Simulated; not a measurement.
# Ta4N5FK, PBE: a self-consistent calculation at fixed positions

Program: an electronic-structure code (development build), plane waves with its own PAW datasets. The cell is a known structure type with other elements put in, then strained and with its atoms displaced. It was generated, and needn't be a real material.

## Input

Lengths are in Å, energies in eV and positions fractional. Keys for the starting density, mixing and convergence are left out.

```yaml
crystal:
  lattice:
    - [4.185851, -0.028994, 0.072708]
    - [-0.028994, 4.210361, 0.086079]
    - [0.146588, 0.173546, 8.459487]
  atoms:
    - { symbol: Ta, position: [0.524681, 0.01292, 0.990287] }
    - { symbol: Ta, position: [0.982618, 0.476899, 0.008298] }
    - { symbol: "N", position: [0.012603, 0.017205, 0.002843] }
    - { symbol: Ta, position: [0.500152, 0.509652, 0.244958] }
    - { symbol: Ta, position: [0.482353, 0.443993, 0.748604] }
    - { symbol: F, position: [0.506837, 0.424134, 0.527286] }
    - { symbol: "N", position: [0.968846, 0.475298, 0.266802] }
    - { symbol: "N", position: [0.496876, 0.997078, 0.242929] }
    - { symbol: "N", position: [0.002888, 0.434983, 0.72945] }
    - { symbol: "N", position: [0.493733, 0.000435, 0.751672] }
    - { symbol: K, position: [0.007232, 0.013343, 0.500783] }
kpoints:
  mp_grid: { grid: [4, 4, 2], shift: [0.0, 0.0, 0.0] }
magnetization:
  spin_polarized: false
scf:
  occupations: { method: fermi_dirac }
  lower_state_search: "off"
hamiltonian:
  pseudopotentials: { kind: paw }
  xc: pbe
basis:
  ecutwfc: 420
```

## Result

- Free energy: -43999.4376 eV per cell, -3999.9489 eV per atom (its zero depends on the PAW datasets)
- Energy extrapolated to zero smearing: -43999.3231 eV per cell
- Valence electrons: 93
- k-points at the start of the run: 20
- Spin: not polarised

Electrons near each atom are the smooth valence density's integral over a sphere (radii in Å: Ta 1.40, N 1.02, F 0.96, K 1.40). The spheres may overlap, only waves up to 11 Å⁻¹ are summed, and the values aren't ionic charges.

| Atom | Electrons |
|---|---|
| Ta 1 | 11.78 |
| Ta 2 | 11.61 |
| N 3 | 5.10 |
| Ta 4 | 11.50 |
| Ta 5 | 12.00 |
| F 6 | 6.80 |
| N 7 | 4.89 |
| N 8 | 4.88 |
| N 9 | 4.83 |
| N 10 | 5.03 |
| K 11 | 7.90 |

Long-wave Fourier components of the smooth valence density, as its integral over the cell times exp(-iG·r), in electrons:

| h k l | d, Å | Re | Im |
|---|---|---|---|
| 0 0 1 | 8.450 | 12.8 | 1.21 |
| 0 0 2 | 4.225 | -0.13 | -3.38 |
| 0 1 0 | 4.207 | -11.4 | -10.7 |
| 1 0 0 | 4.184 | -13.0 | 1.57 |
| 0 1 1 | 3.830 | 8.91 | 1.94 |
| 1 0 1 | 3.803 | 4.13 | -0.02 |
| 0 1 -1 | 3.706 | -0.85 | 0.49 |
| 1 0 -1 | 3.698 | 0.52 | 3.65 |
| 0 1 2 | 3.045 | 15.1 | 2.39 |
| 1 0 2 | 3.026 | 16.5 | 2.63 |
| 1 -1 0 | 2.989 | -0.49 | -1.83 |
| 1 1 0 | 2.945 | -0.21 | 0.63 |
| 1 0 -2 | 2.922 | 16.1 | 0.92 |
| 0 1 -2 | 2.922 | 16.4 | -4.34 |

This state isn't known to be the ground state.
